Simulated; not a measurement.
# Ni4Si4Yb2, r2SCAN +U: a self-consistent calculation at fixed positions

Program: an electronic-structure code (development build), plane waves with its own PAW datasets. The cell is a slab in vacuum. It was generated, and needn't be a real material.

## Input

Lengths are in Å, energies in eV and positions fractional. Keys for the starting density, mixing and convergence are left out.

```yaml
crystal:
  lattice:
    - [5.369061, 0.0, 0.0]
    - [2.680828, -4.611336, 0.0]
    - [0.0, 0.0, 21.23077507]
  atoms:
    - { symbol: Ni, position: [0.682744, 0.098071, 0.45787846] }
    - { symbol: Ni, position: [0.122056, 0.601113, 0.59963779] }
    - { symbol: Ni, position: [0.140589, 0.601416, 0.47859412] }
    - { symbol: Ni, position: [0.643917, 0.14437, 0.59555506] }
    - { symbol: Si, position: [0.499745, 0.479641, 0.40036221] }
    - { symbol: Si, position: [0.026775, 0.988677, 0.52434248] }
    - { symbol: Si, position: [0.784474, 0.74298, 0.4117103] }
    - { symbol: Si, position: [0.237537, 0.230782, 0.52867514] }
    - { symbol: Yb, position: [0.141925, 0.057556, 0.40782737] }
    - { symbol: Yb, position: [0.622056, 0.638253, 0.53979348] }
kpoints:
  mp_grid: { grid: [4, 4, 1], shift: [0.5, 0.5, 0.0] }
magnetization:
  spin_polarized: false
scf:
  occupations: { method: fermi_dirac }
  lower_state_search: "off"
hamiltonian:
  pseudopotentials: { kind: paw }
  xc: r2scan
  hubbard:
    projectors: all-electron-ortho-atomic
    sites:
      - { species: Ni, l: d, u_eff: 5.02 }
      - { species: Yb, l: f, u_eff: 5.28 }
efield:
  axis: 3
  dipole_correction: true
  amplitude: -0.115
basis:
  ecutwfc: 500
```

## Result

- Free energy: -53537.6546 eV per cell, -5353.7655 eV per atom (its zero depends on the PAW datasets)
- Energy extrapolated to zero smearing: -53537.5699 eV per cell
- Valence electrons: 136
- k-points at the start of the run: 8
- Spin: not polarised

Electrons near each atom are the smooth valence density's integral over a sphere (radii in Å: Ni 1.38, Si 1.40, Yb 1.40). The spheres may overlap, only waves up to 11 Å⁻¹ are summed, and the values aren't ionic charges.

| Atom | Electrons |
|---|---|
| Ni 1 | 18.58 |
| Ni 2 | 17.61 |
| Ni 3 | 18.59 |
| Ni 4 | 17.58 |
| Si 5 | 3.44 |
| Si 6 | 4.32 |
| Si 7 | 3.87 |
| Si 8 | 4.07 |
| Yb 9 | 22.32 |
| Yb 10 | 22.23 |

Eigenvalues of the Hubbard occupation matrices (for one spin):

- Ni 1 3d: 0.87 0.89 0.91 0.92 0.94
- Ni 2 3d: 0.85 0.89 0.94 0.94 0.96
- Ni 3 3d: 0.89 0.89 0.90 0.91 0.94
- Ni 4 3d: 0.85 0.88 0.93 0.95 0.96
- Yb 9 4f: 0.98 0.98 0.99 0.99 0.99 0.99 0.99
- Yb 10 4f: 0.98 0.98 0.99 0.99 0.99 0.99 0.99

Long-wave Fourier components of the smooth valence density, as its integral over the cell times exp(-iG·r), in electrons:

| h k l | d, Å | Re | Im |
|---|---|---|---|
| 0 0 1 | 21.231 | -121 | 3.37 |
| 0 0 2 | 10.615 | 83.1 | -5.14 |
| 0 0 3 | 7.077 | -35.6 | 4.07 |
| 0 0 4 | 5.308 | -5.35 | 0.15 |
| 1 0 0 | 4.642 | 4.00 | 1.54 |
| 1 1 0 | 4.638 | 8.47 | 23.8 |
| 0 1 0 | 4.611 | 3.22 | 5.26 |
| 1 0 1 | 4.535 | -11.0 | -10.1 |
| 1 0 -1 | 4.535 | 6.11 | 4.44 |
| 1 1 1 | 4.532 | -23.6 | -25.0 |
| 1 1 -1 | 4.532 | 9.38 | -16.9 |
| 0 1 1 | 4.506 | -7.01 | -21.2 |
| 0 1 -1 | 4.506 | 4.24 | 8.74 |
| 1 0 2 | 4.253 | 13.1 | 19.2 |

This state isn't known to be the ground state.
